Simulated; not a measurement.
# Li4Y4O8, PBE: a self-consistent calculation at fixed positions

Program: an electronic-structure code (development build), plane waves with its own PAW datasets. The cell is disordered. It was generated, and needn't be a real material.

## Input

Lengths are in Å, energies in eV and positions fractional. Keys for the starting density, mixing and convergence are left out.

```yaml
crystal:
  lattice:
    - [6.926162, -0.068918, 0.708343]
    - [-0.642254, 5.889085, 1.552489]
    - [0.006563, -0.888103, 5.556828]
  atoms:
    - { symbol: Li, position: [0.965101, 0.983941, 0.797463] }
    - { symbol: Li, position: [0.287688, 0.295576, 0.97616] }
    - { symbol: Li, position: [0.631094, 0.265551, 0.80323] }
    - { symbol: Li, position: [0.667287, 0.771709, 0.022967] }
    - { symbol: "Y", position: [0.775398, 0.66954, 0.502831] }
    - { symbol: "Y", position: [0.12462, 0.357065, 0.459251] }
    - { symbol: "Y", position: [0.567256, 0.219523, 0.316622] }
    - { symbol: "Y", position: [0.344578, 0.733841, 0.736939] }
    - { symbol: O, position: [0.244517, 0.000653, 0.435736] }
    - { symbol: O, position: [0.27078, 0.958385, 0.072006] }
    - { symbol: O, position: [0.399907, 0.848275, 0.290586] }
    - { symbol: O, position: [0.441631, 0.585188, 0.257889] }
    - { symbol: O, position: [0.845228, 0.003513, 0.207358] }
    - { symbol: O, position: [0.229935, 0.684411, 0.170463] }
    - { symbol: O, position: [0.080202, 0.865721, 0.285083] }
    - { symbol: O, position: [0.984234, 0.225409, 0.050952] }
kpoints:
  mp_grid: { grid: [3, 3, 3], shift: [0.5, 0.0, 0.0] }
magnetization:
  spin_polarized: false
scf:
  occupations: { method: fermi_dirac }
  lower_state_search: "off"
hamiltonian:
  pseudopotentials: { kind: paw }
  xc: pbe
basis:
  ecutwfc: 420
```

## Result

- Free energy: -20730.8511 eV per cell, -1295.6782 eV per atom (its zero depends on the PAW datasets)
- Energy extrapolated to zero smearing: -20730.6769 eV per cell
- Valence electrons: 104
- k-points at the start of the run: 14
- Spin: not polarised

Electrons near each atom are the smooth valence density's integral over a sphere (radii in Å: Li 1.40, Y 1.40, O 0.95). The spheres may overlap, only waves up to 11 Å⁻¹ are summed, and the values aren't ionic charges.

| Atom | Electrons |
|---|---|
| Li 1 | 2.67 |
| Li 2 | 3.01 |
| Li 3 | 2.70 |
| Li 4 | 2.88 |
| Y 5 | 8.90 |
| Y 6 | 8.86 |
| Y 7 | 8.87 |
| Y 8 | 8.88 |
| O 9 | 5.60 |
| O 10 | 5.59 |
| O 11 | 5.61 |
| O 12 | 5.58 |
| O 13 | 5.50 |
| O 14 | 5.60 |
| O 15 | 5.49 |
| O 16 | 5.42 |

Long-wave Fourier components of the smooth valence density, as the integral over the cell of the density times exp(-iG·r), in electrons:

| h k l | d, Å | Re | Im |
|---|---|---|---|
| 1 0 0 | 6.891 | -2.62 | -18.6 |
| 0 1 0 | 6.064 | 10.2 | 10.9 |
| 0 0 1 | 5.564 | -7.91 | -28.8 |
| 1 -1 0 | 4.795 | -2.76 | 3.40 |
| 1 0 1 | 4.590 | -4.60 | -1.03 |
| 1 1 0 | 4.344 | 13.2 | -10.0 |
| 0 1 1 | 4.341 | 7.81 | -11.2 |
| 1 0 -1 | 4.109 | 6.84 | -2.78 |
| 0 1 -1 | 3.895 | 5.65 | 5.74 |
| 1 1 1 | 3.702 | 14.8 | -7.04 |
| 1 -1 -1 | 3.645 | -0.16 | 6.25 |
| 1 -1 1 | 3.619 | -4.36 | 9.30 |
| 2 0 0 | 3.446 | -8.39 | 3.73 |
| 1 1 -1 | 3.201 | 7.45 | 6.98 |

This state isn't known to be the ground state.
